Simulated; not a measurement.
# NP, PBE: a self-consistent calculation at fixed positions

Program: an electronic-structure code (development build), plane waves with its own PAW datasets. The system is an isolated atom, molecule or cluster in a periodic box.

## Input

Lengths are in Å, energies in eV and positions fractional. Keys for the starting density, mixing and convergence are left out.

```yaml
crystal:
  lattice:
    - [8.940518, 0.0, 0.0]
    - [0.0, 8.940518, 0.0]
    - [0.0, 0.0, 8.940518]
  atoms:
    - { symbol: "N", position: [0.5, 0.5, 0.414668795], spin: 1.0 }
    - { symbol: P, position: [0.5, 0.5, 0.585331205], spin: 1.0 }
kpoints:
  mp_grid: { grid: [1, 1, 1], shift: [0.0, 0.0, 0.0] }
magnetization:
  spin_polarized: true
scf:
  occupations: { method: fermi_dirac }
hamiltonian:
  pseudopotentials: { kind: paw }
  xc: pbe
basis:
  ecutwfc: 420
```

## Result

- Free energy: -1137.7010 eV per cell, -568.8505 eV per atom (its zero depends on the PAW datasets)
- Energy extrapolated to zero smearing: -1137.7010 eV per cell
- Valence electrons: 10
- k-points at the start of the run: 1
- Spin: collinear, with every site's spin moment under 0.01 μB

Electrons near each atom are the smooth valence density's integral over a sphere (radii in Å: N 1.02, P 1.39). The spheres may overlap, only waves up to 11 Å⁻¹ are summed, and the values aren't ionic charges.

| Atom | Electrons |
|---|---|
| N 1 | 4.78 |
| P 2 | 5.11 |

Long-wave Fourier components of the smooth valence density, as its integral over the cell times exp(-iG·r), in electrons:

| h k l | d, Å | Re | Im |
|---|---|---|---|
| 0 0 1 | 8.941 | -7.87 | -0.50 |
| 0 1 0 | 8.941 | -9.19 | 0.00 |
| 1 0 0 | 8.941 | -9.19 | 0.00 |
| 0 1 1 | 6.322 | 7.25 | 0.58 |
| 0 1 -1 | 6.322 | 7.25 | -0.58 |
| 1 0 1 | 6.322 | 7.25 | 0.58 |
| 1 0 -1 | 6.322 | 7.25 | -0.58 |
| 1 1 0 | 6.322 | 8.47 | 0.00 |
| 1 -1 0 | 6.322 | 8.47 | 0.00 |
| 1 1 1 | 5.162 | -6.69 | -0.64 |
| 1 1 -1 | 5.162 | -6.69 | 0.64 |
| 1 -1 1 | 5.162 | -6.69 | -0.64 |
| 1 -1 -1 | 5.162 | -6.69 | 0.64 |
| 0 0 2 | 4.470 | 3.43 | 1.23 |

This state isn't known to be the ground state.
